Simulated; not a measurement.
# CrBr3Cs, PBE +U: a self-consistent calculation at fixed positions

Program: an electronic-structure code (development build), plane waves with its own PAW datasets. The cell is a known structure type with other elements put in, at an estimated volume. It was generated, and needn't be a real material.

## Input

Lengths are in Å, energies in eV and positions fractional. Keys for the starting density, mixing and convergence are left out.

```yaml
crystal:
  lattice:
    - [5.48355881, 0.0, 0.0]
    - [0.0, 5.48355881, 0.0]
    - [0.0, 0.0, 5.48355881]
  atoms:
    - { symbol: Cr, position: [0.0, 0.0, 0.0], spin: 4.0 }
    - { symbol: Br, position: [0.5, 0.0, 0.0] }
    - { symbol: Br, position: [0.0, 0.5, 0.0] }
    - { symbol: Br, position: [0.0, 0.0, 0.5] }
    - { symbol: Cs, position: [0.5, 0.5, 0.5] }
kpoints:
  mp_grid: { grid: [4, 4, 4], shift: [0.0, 0.0, 0.0] }
magnetization:
  spin_polarized: true
scf:
  occupations: { method: fermi_dirac, width: 0.0238 }
hamiltonian:
  pseudopotentials: { kind: paw }
  xc: pbe
  hubbard:
    projectors: all-electron-ortho-atomic
    sites: [{ species: Cr, l: d, u_eff: 5.86 }]
basis:
  ecutwfc: 420
```

## Result

- Free energy: -17401.6600 eV per cell, -3480.3320 eV per atom (its zero depends on the PAW datasets)
- Energy extrapolated to zero smearing: -17401.6596 eV per cell
- Valence electrons: 44
- k-points at the start of the run: 36 (the crystal's symmetry wasn't imposed)
- Spin: collinear
- Total spin moment of the cell: about 4.0 μB

Electrons near each atom are the smooth valence density's integral over a sphere (radii in Å: Cr 1.40, Br 1.40, Cs 1.40). The spheres may overlap, only waves up to 11 Å⁻¹ are summed, and the values aren't ionic charges. The spin moments are the program's own, from other spheres that don't overlap.

| Atom | Electrons | Spin moment, μB |
|---|---|---|
| Cr 1 | 12.67 | 3.78 |
| Br 2 | 6.11 | -0.05 |
| Br 3 | 6.11 | -0.04 |
| Br 4 | 6.10 | -0.06 |
| Cs 5 | 6.68 | 0.00 |

Eigenvalues of the Hubbard occupation matrices (spin up; spin down):

- Cr 1 3d: 0.32 0.97 0.99 0.99 0.99; 0.02 0.02 0.02 0.07 0.08

Long-wave Fourier components of the smooth valence density, as its integral over the cell times exp(-iG·r), in electrons:

| h k l | d, Å | Re | Im |
|---|---|---|---|
| 0 0 1 | 5.484 | 11.2 | 0.00 |
| 0 1 0 | 5.484 | 11.1 | 0.00 |
| 1 0 0 | 5.484 | 11.2 | 0.00 |
| 0 1 1 | 3.877 | 10.8 | 0.00 |
| 0 1 -1 | 3.877 | 10.8 | 0.00 |
| 1 0 1 | 3.877 | 10.9 | 0.00 |
| 1 0 -1 | 3.877 | 10.9 | 0.00 |
| 1 1 0 | 3.877 | 10.8 | 0.00 |
| 1 -1 0 | 3.877 | 10.8 | 0.00 |
| 1 1 1 | 3.166 | -3.22 | 0.00 |
| 1 1 -1 | 3.166 | -3.22 | 0.00 |
| 1 -1 1 | 3.166 | -3.22 | 0.00 |
| 1 -1 -1 | 3.166 | -3.22 | 0.00 |
| 0 0 2 | 2.742 | 18.4 | 0.00 |

This state isn't known to be the ground state.
